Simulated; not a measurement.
# Bi4Pb2CdS9, a composed functional: a self-consistent calculation at fixed positions

Program: an electronic-structure code (development build), plane waves with its own PAW datasets. The cell is strained, with displaced atoms. It was generated, and needn't be a real material.

## Input

Lengths are in Å, energies in eV and positions fractional. Keys for the starting density, mixing and convergence are left out.

```yaml
crystal:
  lattice:
    - [0.010765, 3.951585, 0.006067]
    - [6.476448, -1.958137, -0.042922]
    - [2.649625, -0.015609, -14.438464]
  atoms:
    - { symbol: Bi, position: [0.779592, 0.503356, 0.880096] }
    - { symbol: Bi, position: [0.213566, 0.470154, 0.118814] }
    - { symbol: Bi, position: [0.348549, 0.690345, 0.556328] }
    - { symbol: Bi, position: [0.651337, 0.304642, 0.437395] }
    - { symbol: Pb, position: [0.028134, 0.098122, 0.67743] }
    - { symbol: Pb, position: [0.958436, 0.891312, 0.316948] }
    - { symbol: Cd, position: [0.98717, 0.00308, 0.007822] }
    - { symbol: S, position: [0.656149, 0.247399, 0.040894] }
    - { symbol: S, position: [0.370762, 0.711335, 0.972514] }
    - { symbol: S, position: [0.10132, 0.245367, 0.831339] }
    - { symbol: S, position: [0.897772, 0.769589, 0.14465] }
    - { symbol: S, position: [0.988658, 0.004054, 0.488192] }
    - { symbol: S, position: [0.696556, 0.41736, 0.626113] }
    - { symbol: S, position: [0.314791, 0.586533, 0.389655] }
    - { symbol: S, position: [0.358416, 0.811795, 0.734784] }
    - { symbol: S, position: [0.569605, 0.165628, 0.278139] }
kpoints:
  mp_grid: { grid: [5, 3, 2], shift: [0.5, 0.0, 0.5] }
magnetization:
  spin_polarized: false
scf:
  occupations: { method: fermi_dirac }
  lower_state_search: "off"
hamiltonian:
  pseudopotentials: { kind: paw }
  xc: { exchange: r2scan, correlation: pbe }
basis:
  ecutwfc: 500
```

## Result

- Free energy: -89902.4618 eV per cell, -5618.9039 eV per atom (its zero depends on the PAW datasets)
- Energy extrapolated to zero smearing: -89902.4599 eV per cell
- Valence electrons: 162
- k-points at the start of the run: 15
- Spin: not polarised

Electrons near each atom are the smooth valence density's integral over a sphere (radii in Å: Bi 1.40, Pb 1.40, Cd 1.40, S 1.32). The spheres may overlap, only waves up to 11 Å⁻¹ are summed, and the values aren't ionic charges.

| Atom | Electrons |
|---|---|
| Bi 1 | 12.60 |
| Bi 2 | 12.70 |
| Bi 3 | 12.67 |
| Bi 4 | 12.69 |
| Pb 5 | 11.99 |
| Pb 6 | 12.02 |
| Cd 7 | 18.80 |
| S 8 | 5.47 |
| S 9 | 5.47 |
| S 10 | 5.37 |
| S 11 | 5.46 |
| S 12 | 5.45 |
| S 13 | 5.36 |
| S 14 | 5.46 |
| S 15 | 5.31 |
| S 16 | 5.40 |

Long-wave Fourier components of the smooth valence density, as its integral over the cell times exp(-iG·r), in electrons:

| h k l | d, Å | Re | Im |
|---|---|---|---|
| 0 0 1 | 14.422 | 4.16 | -1.53 |
| 0 0 2 | 7.211 | 24.9 | -1.52 |
| 0 1 0 | 6.368 | 3.56 | -1.76 |
| 0 1 1 | 6.274 | 3.34 | -3.85 |
| 0 1 -1 | 5.461 | -2.69 | 1.49 |
| 0 1 2 | 5.288 | 1.53 | -1.54 |
| 0 0 3 | 4.807 | 16.2 | -7.13 |
| 0 1 -2 | 4.385 | -6.06 | 2.57 |
| 0 1 3 | 4.236 | 23.4 | -2.50 |
| 1 0 0 | 3.780 | 22.4 | 1.53 |
| 1 -1 0 | 3.768 | 14.7 | 2.65 |
| 1 0 1 | 3.705 | 19.8 | 1.87 |
| 1 -1 -1 | 3.698 | 15.9 | 3.74 |
| 1 0 -1 | 3.611 | 17.3 | 1.28 |

This state isn't known to be the ground state.
